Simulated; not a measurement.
# Li4Be2Si2O8, PBE: a self-consistent calculation at fixed positions

Program: an electronic-structure code (development build), plane waves with its own PAW datasets. The cell matches entry 9013066 of the Crystallography Open Database, at 0.975 times its volume per atom.

## Input

Lengths are in Å, energies in eV and positions fractional. Keys for the starting density, mixing and convergence are left out.

```yaml
crystal:
  lattice:
    - [4.640134, 0.0, 0.0]
    - [0.0, 4.907834, 0.0]
    - [-0.035009, 0.0, 6.077683]
  atoms:
    - { symbol: Li, position: [0.0, 0.162, 0.56] }
    - { symbol: Li, position: [0.5, 0.838, 0.06] }
    - { symbol: Li, position: [0.5, 0.325, 0.735] }
    - { symbol: Li, position: [0.0, 0.675, 0.235] }
    - { symbol: Be, position: [0.52, 0.33, 0.245] }
    - { symbol: Be, position: [0.02, 0.67, 0.745] }
    - { symbol: Si, position: [0.0, 0.17, 0.0] }
    - { symbol: Si, position: [0.5, 0.83, 0.5] }
    - { symbol: O, position: [0.355, 0.16, 0.05] }
    - { symbol: O, position: [0.855, 0.84, 0.55] }
    - { symbol: O, position: [0.42, 0.15, 0.455] }
    - { symbol: O, position: [0.92, 0.85, 0.955] }
    - { symbol: O, position: [0.42, 0.65, 0.235] }
    - { symbol: O, position: [0.92, 0.35, 0.735] }
    - { symbol: O, position: [0.845, 0.345, 0.205] }
    - { symbol: O, position: [0.345, 0.655, 0.705] }
kpoints:
  mp_grid: { grid: [4, 4, 3], shift: [0.5, 0.5, 0.0] }
magnetization:
  spin_polarized: false
scf:
  occupations: { method: fermi_dirac }
  lower_state_search: "off"
hamiltonian:
  pseudopotentials: { kind: paw }
  xc: pbe
basis:
  ecutwfc: 420
```

## Result

- Free energy: -6832.8405 eV per cell, -427.0525 eV per atom (its zero depends on the PAW datasets)
- Energy extrapolated to zero smearing: -6832.8405 eV per cell
- Valence electrons: 72
- k-points at the start of the run: 12
- Spin: not polarised

Electrons near each atom are the smooth valence density's integral over a sphere (radii in Å: Li 1.40, Be 1.31, Si 1.40, O 0.95). The spheres may overlap, only waves up to 11 Å⁻¹ are summed, and the values aren't ionic charges.

| Atom | Electrons |
|---|---|
| Li 1 | 5.83 |
| Li 2 | 5.83 |
| Li 3 | 3.96 |
| Li 4 | 3.96 |
| Be 5 | 4.95 |
| Be 6 | 4.95 |
| Si 7 | 6.12 |
| Si 8 | 6.12 |
| O 9 | 5.90 |
| O 10 | 5.90 |
| O 11 | 5.91 |
| O 12 | 5.91 |
| O 13 | 5.87 |
| O 14 | 5.87 |
| O 15 | 5.91 |
| O 16 | 5.91 |

Long-wave Fourier components of the smooth valence density, as its integral over the cell times exp(-iG·r), in electrons:

| h k l | d, Å | Re | Im |
|---|---|---|---|
| 0 1 0 | 4.908 | 1.08 | 0.00 |
| 0 1 1 | 3.818 | -1.20 | -0.87 |
| 0 1 -1 | 3.818 | 1.20 | -0.87 |
| 1 0 -1 | 3.698 | 3.25 | -7.83 |
| 1 0 1 | 3.678 | 2.16 | 5.66 |
| 1 1 0 | 3.372 | 0.31 | -0.38 |
| 1 -1 0 | 3.372 | -0.31 | 0.38 |
| 0 0 2 | 3.039 | -1.73 | -10.7 |
| 1 1 -1 | 2.954 | 3.65 | -4.53 |
| 1 -1 -1 | 2.954 | 3.65 | -4.53 |
| 1 1 1 | 2.943 | -3.33 | 0.07 |
| 1 -1 1 | 2.943 | -3.33 | 0.07 |
| 0 1 2 | 2.584 | 20.1 | 2.50 |
| 0 1 -2 | 2.584 | 20.1 | -2.50 |

This state isn't known to be the ground state.
